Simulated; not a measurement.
# ThAs, r2SCAN: a self-consistent calculation at fixed positions

Program: an electronic-structure code (development build), plane waves with its own PAW datasets. The cell is a known structure type with other elements put in, then strained and with its atoms displaced. It was generated, and needn't be a real material.

## Input

Lengths are in Å, energies in eV and positions fractional. Keys for the starting density, mixing and convergence are left out.

```yaml
crystal:
  lattice:
    - [0.014672, 3.149887, 3.036377]
    - [2.954886, 0.09437, 2.956679]
    - [3.017647, 3.13295, 0.031609]
  atoms:
    - { symbol: Th, position: [0.01423, 0.868219, 0.095662] }
    - { symbol: As, position: [0.496588, 0.495783, 0.483775] }
kpoints:
  mp_grid: { grid: [5, 5, 5], shift: [0.5, 0.0, 0.5] }
magnetization:
  spin_polarized: false
scf:
  occupations: { method: methfessel_paxton, width: 0.0401 }
  lower_state_search: "off"
hamiltonian:
  pseudopotentials: { kind: paw }
  xc: r2scan
basis:
  ecutwfc: 500
```

## Result

- Free energy: -18111.4466 eV per cell, -9055.7233 eV per atom (its zero depends on the PAW datasets)
- Energy extrapolated to zero smearing: -18111.4466 eV per cell
- Valence electrons: 27
- k-points at the start of the run: 63
- Spin: not polarised

Electrons near each atom are the smooth valence density's integral over a sphere (radii in Å: Th 1.40, As 1.40). The spheres may overlap, only waves up to 11 Å⁻¹ are summed, and the values aren't ionic charges.

| Atom | Electrons |
|---|---|
| Th 1 | 8.57 |
| As 2 | 14.46 |

Long-wave Fourier components of the smooth valence density, as its integral over the cell times exp(-iG·r), in electrons:

| h k l | d, Å | Re | Im |
|---|---|---|---|
| 1 1 1 | 3.534 | -6.08 | -0.99 |
| 1 0 0 | 3.514 | -6.19 | -0.69 |
| 0 0 1 | 3.489 | -6.98 | -4.00 |
| 0 1 0 | 3.393 | -7.76 | 3.26 |
| 1 0 1 | 3.092 | 13.4 | -1.29 |
| 1 1 0 | 2.979 | 12.8 | 2.96 |
| 0 1 1 | 2.978 | 13.6 | 2.12 |
| 2 1 1 | 2.186 | 9.15 | 1.38 |
| 1 1 2 | 2.173 | 8.86 | 1.25 |
| 1 0 -1 | 2.124 | 8.76 | 0.06 |
| 1 -1 0 | 2.118 | 8.38 | -1.12 |
| 0 1 -1 | 2.107 | 7.69 | 0.74 |
| 1 2 1 | 2.089 | 8.06 | 2.36 |
| 2 1 2 | 1.882 | -5.68 | -2.14 |

This state isn't known to be the ground state.
